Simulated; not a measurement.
# OCH2, r2SCAN: a self-consistent calculation at fixed positions

Program: an electronic-structure code (development build), plane waves with its own PAW datasets. The system is an isolated atom, molecule or cluster in a periodic box.

## Input

Lengths are in Å, energies in eV and positions fractional. Keys for the starting density, mixing and convergence are left out.

```yaml
crystal:
  lattice:
    - [9.333533, 0.0, 0.0]
    - [0.0, 10.865236, 0.0]
    - [0.0, 0.0, 10.774273]
  atoms:
    - { symbol: O, position: [0.498947849, 0.415617444, 0.516364996] }
    - { symbol: C, position: [0.502122905, 0.527122619, 0.508573269] }
    - { symbol: H, position: [0.483823421, 0.563022674, 0.419126362] }
    - { symbol: H, position: [0.516176579, 0.584382556, 0.580873638] }
kpoints:
  mp_grid: { grid: [1, 1, 1], shift: [0.0, 0.0, 0.0] }
magnetization:
  spin_polarized: false
scf:
  occupations: { method: fermi_dirac, width: 0.0166 }
  lower_state_search: "off"
hamiltonian:
  pseudopotentials: { kind: paw }
  xc: r2scan
basis:
  ecutwfc: 500
```

## Result

- Free energy: -850.3859 eV per cell, -212.5965 eV per atom (its zero depends on the PAW datasets)
- Energy extrapolated to zero smearing: -850.3859 eV per cell
- Valence electrons: 12
- k-points at the start of the run: 1
- Spin: not polarised

Electrons near each atom are the smooth valence density's integral over a sphere (radii in Å: O 0.95, C 1.06, H 0.66). The spheres may overlap, only waves up to 11 Å⁻¹ are summed, and the values aren't ionic charges.

| Atom | Electrons |
|---|---|
| O 1 | 5.93 |
| C 2 | 5.18 |
| H 3 | 0.94 |
| H 4 | 1.00 |

Long-wave Fourier components of the smooth valence density, as its integral over the cell times exp(-iG·r), in electrons:

| h k l | d, Å | Re | Im |
|---|---|---|---|
| 0 1 0 | 10.865 | -10.5 | -1.70 |
| 0 0 1 | 10.774 | -11.3 | 0.82 |
| 1 0 0 | 9.334 | -11.5 | 0.01 |
| 0 1 1 | 7.651 | 10.1 | 1.05 |
| 0 1 -1 | 7.651 | 9.67 | 2.42 |
| 1 1 0 | 7.080 | 9.99 | 1.65 |
| 1 -1 0 | 7.080 | 10.1 | -1.66 |
| 1 0 1 | 7.055 | 10.7 | -0.79 |
| 1 0 -1 | 7.055 | 10.9 | 0.78 |
| 1 1 1 | 5.917 | -9.59 | -1.06 |
| 1 1 -1 | 5.917 | -9.29 | -2.29 |
| 1 -1 1 | 5.917 | -9.20 | 2.37 |
| 1 -1 -1 | 5.917 | -9.82 | 0.99 |
| 0 2 0 | 5.433 | 6.70 | 2.55 |

This state isn't known to be the ground state.
